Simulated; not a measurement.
# OH, r2SCAN: a self-consistent calculation at fixed positions

Program: an electronic-structure code (development build), plane waves with its own PAW datasets. The system is an isolated atom, molecule or cluster in a periodic box.

## Input

Lengths are in Å, energies in eV and positions fractional. Keys for the starting density, mixing and convergence are left out.

```yaml
crystal:
  lattice:
    - [9.814242, 0.0, 0.0]
    - [0.0, 9.676207, 0.0]
    - [0.0, 0.0, 11.951613]
  atoms:
    - { symbol: O, position: [0.875641, 0.311009, 0.4101] }
    - { symbol: H, position: [0.89442, 0.236027, 0.446977] }
kpoints:
  mp_grid: { grid: [1, 1, 1], shift: [0.0, 0.0, 0.0] }
magnetization:
  spin_polarized: false
scf:
  occupations: { method: fermi_dirac }
  lower_state_search: "off"
hamiltonian:
  pseudopotentials: { kind: paw }
  xc: r2scan
basis:
  ecutwfc: 500
```

## Result

- Free energy: -580.1342 eV per cell, -290.0671 eV per atom (its zero depends on the PAW datasets)
- Energy extrapolated to zero smearing: -580.0217 eV per cell
- Valence electrons: 7
- k-points at the start of the run: 1
- Spin: not polarised

Electrons near each atom are the smooth valence density's integral over a sphere (radii in Å: O 0.95, H 0.66). The spheres may overlap, only waves up to 11 Å⁻¹ are summed, and the values aren't ionic charges.

| Atom | Electrons |
|---|---|
| O 1 | 5.60 |
| H 2 | 1.35 |

Long-wave Fourier components of the smooth valence density, as its integral over the cell times exp(-iG·r), in electrons:

| h k l | d, Å | Re | Im |
|---|---|---|---|
| 0 0 1 | 11.952 | -5.83 | -3.53 |
| 1 0 0 | 9.814 | 4.84 | 4.70 |
| 0 1 0 | 9.676 | -2.24 | -6.30 |
| 1 0 1 | 7.585 | -1.66 | -6.35 |
| 1 0 -1 | 7.585 | -6.41 | -1.48 |
| 0 1 1 | 7.520 | -1.32 | 6.43 |
| 0 1 -1 | 7.520 | 5.02 | 4.07 |
| 1 1 0 | 6.890 | 2.69 | -5.89 |
| 1 -1 0 | 6.890 | -5.76 | 2.83 |
| 0 0 2 | 5.976 | 2.92 | 5.58 |
| 1 1 1 | 5.969 | -5.25 | 3.57 |
| 1 1 -1 | 5.969 | 0.72 | 6.23 |
| 1 -1 1 | 5.969 | 6.17 | 0.56 |
| 1 -1 -1 | 5.969 | 3.40 | -5.33 |

This state isn't known to be the ground state.
